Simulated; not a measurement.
# LaH2SbNaAg, r2SCAN: a self-consistent calculation at fixed positions

Program: an electronic-structure code (development build), plane waves with its own PAW datasets. The cell is a stack of two films. It was generated, and needn't be a real material.

## Input

Lengths are in Å, energies in eV and positions fractional. Keys for the starting density, mixing and convergence are left out.

```yaml
crystal:
  lattice:
    - [4.274364, 0.034374, -0.018494]
    - [2.107413, -3.691278, -0.003721]
    - [-0.034678, -0.011965, 8.10305]
  atoms:
    - { symbol: La, position: [0.515936, 0.199545, 0.19937] }
    - { symbol: H, position: [0.837728, 0.556634, 0.28319] }
    - { symbol: H, position: [0.18656, 0.870993, 0.085533] }
    - { symbol: Sb, position: [0.680192, 0.192323, 0.560941] }
    - { symbol: Na, position: [0.336903, 0.86995, 0.813412] }
    - { symbol: Ag, position: [0.001294, 0.539276, 0.684857] }
kpoints:
  mp_grid: { grid: [5, 5, 3], shift: [0.5, 0.5, 0.0] }
magnetization:
  spin_polarized: false
scf:
  occupations: { method: methfessel_paxton, width: 0.1245 }
  lower_state_search: "off"
hamiltonian:
  pseudopotentials: { kind: paw }
  xc: r2scan
basis:
  ecutwfc: 500
```

## Result

- Free energy: -21889.2264 eV per cell, -3648.2044 eV per atom (its zero depends on the PAW datasets)
- Energy extrapolated to zero smearing: -21889.2261 eV per cell
- Valence electrons: 56
- k-points at the start of the run: 38
- Spin: not polarised

Electrons near each atom are the smooth valence density's integral over a sphere (radii in Å: La 1.40, H 0.66, Sb 1.40, Na 1.40, Ag 1.40). The spheres may overlap, only waves up to 11 Å⁻¹ are summed, and the values aren't ionic charges.

| Atom | Electrons |
|---|---|
| La 1 | 8.09 |
| H 2 | 0.63 |
| H 3 | 0.63 |
| Sb 4 | 13.27 |
| Na 5 | 8.45 |
| Ag 6 | 18.27 |

Long-wave Fourier components of the smooth valence density, as its integral over the cell times exp(-iG·r), in electrons:

| h k l | d, Å | Re | Im |
|---|---|---|---|
| 0 0 1 | 8.103 | -13.2 | 19.1 |
| 0 0 2 | 4.051 | -12.8 | -17.2 |
| 1 0 0 | 3.729 | 1.72 | 3.70 |
| 0 1 0 | 3.708 | -3.91 | -5.08 |
| 1 1 0 | 3.678 | -5.73 | 8.48 |
| 1 0 -1 | 3.399 | -7.28 | -22.8 |
| 1 0 1 | 3.376 | -1.10 | 0.41 |
| 0 1 1 | 3.376 | -3.04 | 0.82 |
| 0 1 -1 | 3.368 | 13.0 | 15.6 |
| 1 1 -1 | 3.356 | -3.97 | -2.59 |
| 1 1 1 | 3.341 | 4.29 | -15.8 |
| 1 0 -2 | 2.756 | -14.0 | 14.7 |
| 0 1 2 | 2.739 | -1.15 | 0.02 |
| 1 0 2 | 2.732 | 2.56 | 1.30 |

This state isn't known to be the ground state.
